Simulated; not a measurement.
# Pt4As8, a composed functional: a self-consistent calculation at fixed positions

Program: an electronic-structure code (development build), plane waves with its own PAW datasets. The cell is a slab in vacuum. It was generated, and needn't be a real material.

## Input

Lengths are in Å, energies in eV and positions fractional. Keys for the starting density, mixing and convergence are left out.

```yaml
crystal:
  lattice:
    - [6.070597, 0.0, 0.0]
    - [-0.135018, 6.081536, 0.0]
    - [0.0, 0.0, 15.086236]
  atoms:
    - { symbol: Pt, position: [0.003382, 0.993485, 0.099474] }
    - { symbol: Pt, position: [0.501364, 0.525994, 0.105534] }
    - { symbol: Pt, position: [0.984931, 0.507459, 0.307794] }
    - { symbol: Pt, position: [0.521885, 0.980672, 0.30313] }
    - { symbol: As, position: [0.407734, 0.379627, 0.267548] }
    - { symbol: As, position: [0.887825, 0.115975, 0.353276] }
    - { symbol: As, position: [0.611937, 0.892258, 0.138779] }
    - { symbol: As, position: [0.099872, 0.604623, 0.054413] }
    - { symbol: As, position: [0.626095, 0.633027, 0.354577] }
    - { symbol: As, position: [0.124892, 0.88076, 0.26055] }
    - { symbol: As, position: [0.366371, 0.098141, 0.046884] }
    - { symbol: As, position: [0.870059, 0.398734, 0.157977] }
kpoints:
  mp_grid: { grid: [3, 3, 1], shift: [0.0, 0.5, 0.0] }
magnetization:
  spin_polarized: false
scf:
  occupations: { method: fermi_dirac, width: 0.017 }
  lower_state_search: "off"
hamiltonian:
  pseudopotentials: { kind: paw }
  xc: { exchange: r2scan, correlation: pbesol }
basis:
  ecutwfc: 500
```

## Result

- Free energy: -89163.0352 eV per cell, -7430.2529 eV per atom (its zero depends on the PAW datasets)
- Energy extrapolated to zero smearing: -89163.0345 eV per cell
- Valence electrons: 192
- k-points at the start of the run: 5
- Spin: not polarised

Electrons near each atom are the smooth valence density's integral over a sphere (radii in Å: Pt 1.40, As 1.40). The spheres may overlap, only waves up to 11 Å⁻¹ are summed, and the values aren't ionic charges.

| Atom | Electrons |
|---|---|
| Pt 1 | 17.02 |
| Pt 2 | 17.00 |
| Pt 3 | 17.08 |
| Pt 4 | 17.13 |
| As 5 | 14.03 |
| As 6 | 14.08 |
| As 7 | 14.27 |
| As 8 | 14.01 |
| As 9 | 14.28 |
| As 10 | 14.09 |
| As 11 | 14.05 |
| As 12 | 14.15 |

Long-wave Fourier components of the smooth valence density, as its integral over the cell times exp(-iG·r), in electrons:

| h k l | d, Å | Re | Im |
|---|---|---|---|
| 0 0 1 | 15.086 | 41.1 | -140 |
| 0 0 2 | 7.543 | -36.3 | -21.7 |
| 0 1 0 | 6.082 | 1.16 | 7.66 |
| 1 0 0 | 6.069 | 0.00 | 5.44 |
| 0 1 1 | 5.641 | 7.40 | 3.40 |
| 0 1 -1 | 5.641 | -3.24 | 1.94 |
| 1 0 1 | 5.631 | 10.3 | -16.2 |
| 1 0 -1 | 5.631 | -9.95 | -17.5 |
| 0 0 3 | 5.029 | 36.4 | -27.1 |
| 0 1 2 | 4.734 | 6.05 | -0.04 |
| 0 1 -2 | 4.734 | 0.38 | 0.51 |
| 1 0 2 | 4.729 | -7.92 | -9.80 |
| 1 0 -2 | 4.729 | 11.4 | -10.5 |
| 1 -1 0 | 4.344 | -1.11 | -1.49 |

This state isn't known to be the ground state.
